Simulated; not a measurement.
# Ge4N4O2, PBE: a self-consistent calculation at fixed positions

Program: an electronic-structure code (development build), plane waves with its own PAW datasets. The cell is strained, with displaced atoms. It was generated, and needn't be a real material.

## Input

Lengths are in Å, energies in eV and positions fractional. Keys for the starting density, mixing and convergence are left out.

```yaml
crystal:
  lattice:
    - [4.645702, 2.884569, 0.03374]
    - [4.605157, -2.818775, 0.068367]
    - [-0.055943, 0.030786, -5.124382]
  atoms:
    - { symbol: Ge, position: [0.291063, 0.040237, 0.626404] }
    - { symbol: Ge, position: [0.653226, 0.997957, 0.109266] }
    - { symbol: Ge, position: [0.964237, 0.690688, 0.603592] }
    - { symbol: Ge, position: [0.011831, 0.321777, 0.121372] }
    - { symbol: "N", position: [0.318561, 0.076887, 0.266425] }
    - { symbol: "N", position: [0.643787, 0.952631, 0.767316] }
    - { symbol: "N", position: [0.948037, 0.652051, 0.295663] }
    - { symbol: "N", position: [0.053365, 0.319443, 0.776762] }
    - { symbol: O, position: [0.297919, 0.693958, 0.765253] }
    - { symbol: O, position: [0.713573, 0.292914, 0.238418] }
kpoints:
  mp_grid: { grid: [4, 4, 4], shift: [0.0, 0.5, 0.5] }
magnetization:
  spin_polarized: false
scf:
  occupations: { method: fermi_dirac }
  lower_state_search: "off"
hamiltonian:
  pseudopotentials: { kind: paw }
  xc: pbe
basis:
  ecutwfc: 420
```

## Result

- Free energy: -19847.7963 eV per cell, -1984.7796 eV per atom (its zero depends on the PAW datasets)
- Energy extrapolated to zero smearing: -19847.7963 eV per cell
- Valence electrons: 88
- k-points at the start of the run: 32
- Spin: not polarised

Electrons near each atom are the smooth valence density's integral over a sphere (radii in Å: Ge 1.40, N 1.02, O 0.95). The spheres may overlap, only waves up to 11 Å⁻¹ are summed, and the values aren't ionic charges.

| Atom | Electrons |
|---|---|
| Ge 1 | 14.31 |
| Ge 2 | 13.99 |
| Ge 3 | 14.34 |
| Ge 4 | 14.57 |
| N 5 | 5.15 |
| N 6 | 5.12 |
| N 7 | 5.27 |
| N 8 | 5.26 |
| O 9 | 5.54 |
| O 10 | 5.68 |

Long-wave Fourier components of the smooth valence density, as the integral over the cell of the density times exp(-iG·r), in electrons:

| h k l | d, Å | Re | Im |
|---|---|---|---|
| 0 0 1 | 5.123 | 0.41 | 0.07 |
| 1 0 0 | 4.886 | 14.1 | -0.51 |
| 0 1 0 | 4.823 | 13.8 | -3.66 |
| 1 1 0 | 4.624 | -27.1 | -1.81 |
| 0 1 -1 | 3.551 | 16.8 | -15.3 |
| 1 0 -1 | 3.538 | -19.7 | 11.3 |
| 1 0 1 | 3.534 | 11.8 | 10.9 |
| 0 1 1 | 3.474 | -14.8 | -11.5 |
| 1 1 -1 | 3.471 | 0.65 | -1.55 |
| 1 1 1 | 3.396 | 1.35 | -0.60 |
| 1 -1 0 | 2.851 | -19.6 | -1.69 |
| 2 1 0 | 2.728 | -29.6 | -3.98 |
| 1 2 0 | 2.696 | -31.9 | 0.80 |
| 0 0 2 | 2.562 | -15.1 | -30.2 |

This state isn't known to be the ground state.
